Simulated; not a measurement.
# GaSbLi2, PBE: a self-consistent calculation at fixed positions

Program: an electronic-structure code (development build), plane waves with its own PAW datasets. The cell is a known structure type with other elements put in, then strained and with its atoms displaced. It was generated, and needn't be a real material.

## Input

Lengths are in Å, energies in eV and positions fractional. Keys for the starting density, mixing and convergence are left out.

```yaml
crystal:
  lattice:
    - [-0.024079, 3.161523, 3.280617]
    - [3.219613, -0.001555, 3.258093]
    - [3.304199, 3.223585, -0.086141]
  atoms:
    - { symbol: Ga, position: [0.95507, 0.019654, 0.021501] }
    - { symbol: Sb, position: [0.709312, 0.753563, 0.736082] }
    - { symbol: Li, position: [0.474768, 0.472311, 0.478963] }
    - { symbol: Li, position: [0.189826, 0.28322, 0.270879] }
kpoints:
  mp_grid: { grid: [5, 5, 5], shift: [0.5, 0.5, 0.0] }
magnetization:
  spin_polarized: false
scf:
  occupations: { method: fermi_dirac }
  lower_state_search: "off"
hamiltonian:
  pseudopotentials: { kind: paw }
  xc: pbe
basis:
  ecutwfc: 420
```

## Result

- Free energy: -10677.4590 eV per cell, -2669.3648 eV per atom (its zero depends on the PAW datasets)
- Energy extrapolated to zero smearing: -10677.4399 eV per cell
- Valence electrons: 34
- k-points at the start of the run: 63
- Spin: not polarised

Electrons near each atom are the smooth valence density's integral over a sphere (radii in Å: Ga 1.40, Sb 1.40, Li 1.40). The spheres may overlap, only waves up to 11 Å⁻¹ are summed, and the values aren't ionic charges.

| Atom | Electrons |
|---|---|
| Ga 1 | 12.01 |
| Sb 2 | 13.21 |
| Li 3 | 2.82 |
| Li 4 | 2.69 |

Long-wave Fourier components of the smooth valence density, as its integral over the cell times exp(-iG·r), in electrons:

| h k l | d, Å | Re | Im |
|---|---|---|---|
| 0 0 1 | 3.852 | 6.81 | 6.84 |
| 1 0 0 | 3.754 | 5.78 | 10.7 |
| 0 1 0 | 3.723 | 7.76 | 6.79 |
| 1 1 1 | 3.721 | 11.5 | -8.53 |
| 1 1 0 | 3.311 | 0.04 | -0.38 |
| 0 1 1 | 3.272 | -0.27 | -1.81 |
| 1 0 1 | 3.192 | 0.49 | -1.69 |
| 1 0 -1 | 2.366 | 17.2 | 5.19 |
| 0 1 -1 | 2.320 | 17.8 | -0.71 |
| 1 1 2 | 2.306 | 16.8 | 2.61 |
| 1 2 1 | 2.290 | 16.9 | 1.91 |
| 2 1 1 | 2.276 | 15.7 | 7.53 |
| 1 -1 0 | 2.264 | 16.3 | 5.67 |
| 1 1 -1 | 2.020 | 4.82 | 6.14 |

This state isn't known to be the ground state.
